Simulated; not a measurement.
# La2NiO4, r2SCAN: a self-consistent calculation at fixed positions

Program: an electronic-structure code (development build), plane waves with its own PAW datasets. The cell matches entry 1533571 of the Crystallography Open Database, at 0.979 times its volume per atom.

## Input

Lengths are in Å, energies in eV and positions fractional. Keys for the starting density, mixing and convergence are left out.

```yaml
crystal:
  lattice:
    - [-1.92839329, 1.92839329, 6.33128408]
    - [1.92839329, -1.92839329, 6.33128408]
    - [1.92839329, 1.92839329, -6.33128408]
  atoms:
    - { symbol: La, position: [0.3618, 0.3618, 0.0] }
    - { symbol: La, position: [0.6382, 0.6382, 0.0] }
    - { symbol: Ni, position: [0.0, 0.0, 0.0] }
    - { symbol: O, position: [0.5, 0.0, 0.5] }
    - { symbol: O, position: [0.0, 0.5, 0.5] }
    - { symbol: O, position: [0.175, 0.175, 0.0] }
    - { symbol: O, position: [0.825, 0.825, 0.0] }
kpoints:
  mp_grid: { grid: [5, 5, 7], shift: [0.0, 0.0, 0.5] }
magnetization:
  spin_polarized: true
scf:
  occupations: { method: fermi_dirac }
hamiltonian:
  pseudopotentials: { kind: paw }
  xc: r2scan
basis:
  ecutwfc: 500
```

## Result

- Free energy: -20659.1022 eV per cell, -2951.3003 eV per atom (its zero depends on the PAW datasets)
- Energy extrapolated to zero smearing: -20659.0952 eV per cell
- Valence electrons: 64
- k-points at the start of the run: 54
- Spin: collinear
- Total spin moment of the cell: about 1.9 μB

Electrons near each atom are the smooth valence density's integral over a sphere (radii in Å: La 1.40, Ni 1.38, O 0.95). The spheres may overlap, only waves up to 11 Å⁻¹ are summed, and the values aren't ionic charges. The spin moments are the program's own, from other spheres that don't overlap.

| Atom | Electrons | Spin moment, μB |
|---|---|---|
| La 1 | 8.17 | 0.00 |
| La 2 | 8.17 | 0.00 |
| Ni 3 | 18.24 | 1.58 |
| O 4 | 5.80 | 0.09 |
| O 5 | 5.80 | 0.09 |
| O 6 | 5.66 | 0.07 |
| O 7 | 5.66 | 0.07 |

Long-wave Fourier components of the smooth valence density, as its integral over the cell times exp(-iG·r), in electrons:

| h k l | d, Å | Re | Im |
|---|---|---|---|
| 1 1 -1 | 6.331 | 18.6 | 0.00 |
| 0 1 0 | 3.689 | 12.3 | 0.00 |
| 0 1 -1 | 3.689 | 12.3 | 0.00 |
| 1 0 0 | 3.689 | 12.3 | 0.00 |
| 1 0 -1 | 3.689 | 12.3 | 0.00 |
| 2 2 -2 | 3.166 | 12.1 | 0.00 |
| 1 2 -2 | 2.847 | 10.7 | 0.00 |
| 1 2 -1 | 2.847 | 10.7 | 0.00 |
| 2 1 -2 | 2.847 | 10.7 | 0.00 |
| 2 1 -1 | 2.847 | 10.7 | 0.00 |
| 0 0 1 | 2.727 | 19.7 | 0.00 |
| 1 -1 0 | 2.727 | 19.7 | 0.00 |
| 0 2 -1 | 2.505 | -1.34 | 0.00 |
| 1 1 0 | 2.505 | -1.34 | 0.00 |

This state isn't known to be the ground state.
